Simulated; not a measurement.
# Ca2BrP, r2SCAN: a self-consistent calculation at fixed positions

Program: an electronic-structure code (development build), plane waves with its own PAW datasets. The cell is a known structure type with other elements put in, at an estimated volume. It was generated, and needn't be a real material.

## Input

Lengths are in Å, energies in eV and positions fractional. Keys for the starting density, mixing and convergence are left out.

```yaml
crystal:
  lattice:
    - [4.111943, 0.0, 0.0]
    - [-2.055971, 3.561047, 0.0]
    - [-2.055971, 1.187016, 7.056771]
  atoms:
    - { symbol: Ca, position: [0.2297, 0.7703, 0.6891] }
    - { symbol: Ca, position: [0.7703, 0.2297, 0.3109] }
    - { symbol: Br, position: [0.0, 0.0, 0.0] }
    - { symbol: P, position: [0.5, 0.5, 0.5] }
kpoints:
  mp_grid: { grid: [5, 5, 3], shift: [0.5, 0.5, 0.5] }
magnetization:
  spin_polarized: false
scf:
  occupations: { method: fermi_dirac, width: 0.0761 }
  lower_state_search: "off"
hamiltonian:
  pseudopotentials: { kind: paw }
  xc: r2scan
basis:
  ecutwfc: 500
```

## Result

- Free energy: -7202.3912 eV per cell, -1800.5978 eV per atom (its zero depends on the PAW datasets)
- Energy extrapolated to zero smearing: -7202.3912 eV per cell
- Valence electrons: 32
- k-points at the start of the run: 24
- Spin: not polarised

Electrons near each atom are the smooth valence density's integral over a sphere (radii in Å: Ca 1.40, Br 1.40, P 1.39). The spheres may overlap, only waves up to 11 Å⁻¹ are summed, and the values aren't ionic charges.

| Atom | Electrons |
|---|---|
| Ca 1 | 8.51 |
| Ca 2 | 8.51 |
| Br 3 | 6.13 |
| P 4 | 4.75 |

Long-wave Fourier components of the smooth valence density, as the integral over the cell of the density times exp(-iG·r), in electrons:

| h k l | d, Å | Re | Im |
|---|---|---|---|
| 0 0 1 | 7.057 | -4.94 | 0.00 |
| 0 0 2 | 3.528 | -2.73 | 0.00 |
| 1 0 0 | 3.512 | 2.72 | 0.00 |
| 0 1 0 | 3.512 | 2.72 | 0.00 |
| 1 -1 -1 | 3.512 | 2.72 | 0.00 |
| 1 0 -1 | 3.375 | -5.93 | 0.00 |
| 0 1 1 | 3.375 | -5.93 | 0.00 |
| 1 -1 0 | 3.375 | -5.93 | 0.00 |
| 1 0 1 | 2.954 | 14.3 | 0.00 |
| 1 -1 -2 | 2.954 | 14.3 | 0.00 |
| 0 1 -1 | 2.954 | 14.3 | 0.00 |
| 0 1 2 | 2.725 | 7.12 | 0.00 |
| 1 0 -2 | 2.725 | 7.12 | 0.00 |
| 1 -1 1 | 2.725 | 7.12 | 0.00 |

This state isn't known to be the ground state.
